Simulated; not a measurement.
# Ni4Bi2La4, HSE06: a self-consistent calculation at fixed positions

Program: an electronic-structure code (development build), plane waves with its own PAW datasets. The cell is a known structure type with other elements put in, then strained and with its atoms displaced. It was generated, and needn't be a real material.

## Input

Lengths are in Å, energies in eV and positions fractional. Keys for the starting density, mixing and convergence are left out.

```yaml
crystal:
  lattice:
    - [7.864374, 0.008903, -0.000385]
    - [0.008903, 7.719273, 0.039092]
    - [-0.00019, 0.01934, 3.848102]
  atoms:
    - { symbol: Ni, position: [0.385562, 0.87575, 0.978794] }
    - { symbol: Ni, position: [0.102281, 0.39287, 0.959279] }
    - { symbol: Ni, position: [0.63508, 0.133245, 0.053711] }
    - { symbol: Ni, position: [0.901352, 0.621907, 0.004788] }
    - { symbol: Bi, position: [0.012826, 0.997344, 0.979114] }
    - { symbol: Bi, position: [0.49596, 0.509697, 0.007208] }
    - { symbol: La, position: [0.18406, 0.661202, 0.477901] }
    - { symbol: La, position: [0.330667, 0.165248, 0.47154] }
    - { symbol: La, position: [0.811176, 0.328228, 0.488995] }
    - { symbol: La, position: [0.656323, 0.829581, 0.502707] }
kpoints:
  mp_grid: { grid: [1, 1, 3], shift: [0, 0, 0] }
magnetization:
  spin_polarized: false
scf:
  occupations: { method: fermi_dirac }
hamiltonian:
  pseudopotentials: { kind: paw }
  xc: hse06
basis:
  ecutwfc: 420
```

## Result

The hybrid ran on the mesh above. Its free energy and density were then corrected to a 3×3×5 mesh, by adding the change that a PBE run showed between the two meshes.

- Free energy: -73174.9140 eV per cell, -7317.4914 eV per atom (its zero depends on the PAW datasets)
- Valence electrons: 146
- k-points at the start of the run: 2
- Spin: not polarised

Electrons near each atom are the smooth valence density's integral over a sphere (radii in Å: Ni 1.38, Bi 1.40, La 1.40). The spheres may overlap, only waves up to 11 Å⁻¹ are summed, and the values aren't ionic charges.

| Atom | Electrons |
|---|---|
| Ni 1 | 17.65 |
| Ni 2 | 17.63 |
| Ni 3 | 17.64 |
| Ni 4 | 17.60 |
| Bi 5 | 12.91 |
| Bi 6 | 12.99 |
| La 7 | 8.24 |
| La 8 | 8.19 |
| La 9 | 8.25 |
| La 10 | 8.22 |

Long-wave Fourier components of the smooth valence density, as its integral over the cell times exp(-iG·r), in electrons:

| h k l | d, Å | Re | Im |
|---|---|---|---|
| 1 0 0 | 7.864 | 0.97 | -0.46 |
| 0 1 0 | 7.719 | -2.26 | 1.43 |
| 1 1 0 | 5.515 | -14.1 | 0.18 |
| 1 -1 0 | 5.503 | -24.0 | 1.30 |
| 2 0 0 | 3.932 | 16.2 | -2.01 |
| 0 2 0 | 3.860 | 11.1 | -1.74 |
| 0 0 1 | 3.848 | 56.5 | -0.89 |
| 2 1 0 | 3.507 | -30.9 | 5.03 |
| 2 -1 0 | 3.501 | 20.0 | -5.20 |
| 1 2 0 | 3.468 | 27.0 | -5.45 |
| 1 -2 0 | 3.462 | -17.6 | -3.58 |
| 0 1 1 | 3.458 | -4.97 | -0.74 |
| 1 0 -1 | 3.457 | -1.95 | -6.00 |
| 1 0 1 | 3.456 | 10.7 | 5.88 |

This state isn't known to be the ground state.
